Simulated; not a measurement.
# Ho4Pt4Si4, PBE: a self-consistent calculation at fixed positions

Program: an electronic-structure code (development build), plane waves with its own PAW datasets. The cell is disordered. It was generated, and needn't be a real material.

## Input

Lengths are in Å, energies in eV and positions fractional. Keys for the starting density, mixing and convergence are left out.

```yaml
crystal:
  lattice:
    - [6.521122, -0.611355, -0.206436]
    - [0.504484, 4.673203, 0.684826]
    - [1.034176, -1.672163, 7.092206]
  atoms:
    - { symbol: Ho, position: [0.325314, 0.646136, 0.771526] }
    - { symbol: Ho, position: [0.954444, 0.900748, 0.600859] }
    - { symbol: Ho, position: [0.368665, 0.235807, 0.085539] }
    - { symbol: Ho, position: [0.837467, 0.232071, 0.156433] }
    - { symbol: Pt, position: [0.857683, 0.425721, 0.802224] }
    - { symbol: Pt, position: [0.558807, 0.137829, 0.715965] }
    - { symbol: Pt, position: [0.111143, 0.756794, 0.132445] }
    - { symbol: Pt, position: [0.105092, 0.378019, 0.41977] }
    - { symbol: Si, position: [0.315415, 0.952466, 0.391053] }
    - { symbol: Si, position: [0.648256, 0.884647, 0.393426] }
    - { symbol: Si, position: [0.745338, 0.43467, 0.509901] }
    - { symbol: Si, position: [0.451282, 0.509895, 0.401165] }
kpoints:
  mp_grid: { grid: [3, 4, 3], shift: [0.5, 0.0, 0.5] }
magnetization:
  spin_polarized: false
scf:
  occupations: { method: fermi_dirac }
  lower_state_search: "off"
hamiltonian:
  pseudopotentials: { kind: paw }
  xc: pbe
basis:
  ecutwfc: 420
```

## Result

- Free energy: -97906.4281 eV per cell, -8158.8690 eV per atom (its zero depends on the PAW datasets)
- Energy extrapolated to zero smearing: -97905.1432 eV per cell
- Valence electrons: 172
- k-points at the start of the run: 19
- Spin: not polarised

Electrons near each atom are the smooth valence density's integral over a sphere (radii in Å: Ho 1.40, Pt 1.40, Si 1.40). The spheres may overlap, only waves up to 11 Å⁻¹ are summed, and the values aren't ionic charges.

| Atom | Electrons |
|---|---|
| Ho 1 | 19.11 |
| Ho 2 | 19.34 |
| Ho 3 | 19.21 |
| Ho 4 | 19.17 |
| Pt 5 | 17.14 |
| Pt 6 | 17.29 |
| Pt 7 | 17.01 |
| Pt 8 | 17.39 |
| Si 9 | 3.92 |
| Si 10 | 3.91 |
| Si 11 | 4.27 |
| Si 12 | 4.17 |

Long-wave Fourier components of the smooth valence density, as its integral over the cell times exp(-iG·r), in electrons:

| h k l | d, Å | Re | Im |
|---|---|---|---|
| 0 0 1 | 7.278 | 1.77 | 10.4 |
| 1 0 0 | 6.496 | 20.5 | -9.21 |
| 1 0 1 | 5.198 | -22.8 | -22.0 |
| 0 1 0 | 4.738 | -6.97 | -22.1 |
| 1 0 -1 | 4.557 | -2.40 | 8.71 |
| 0 1 -1 | 4.107 | 11.5 | -7.86 |
| 1 1 0 | 3.862 | 16.2 | 23.3 |
| 0 1 1 | 3.847 | -22.5 | -15.2 |
| 1 -1 0 | 3.794 | -26.8 | -2.73 |
| 0 0 2 | 3.639 | -21.9 | -32.7 |
| 1 -1 1 | 3.566 | -13.7 | -24.5 |
| 1 1 1 | 3.440 | 3.04 | 6.32 |
| 1 1 -1 | 3.384 | 12.0 | -10.0 |
| 1 0 2 | 3.369 | 15.4 | -17.6 |

This state isn't known to be the ground state.
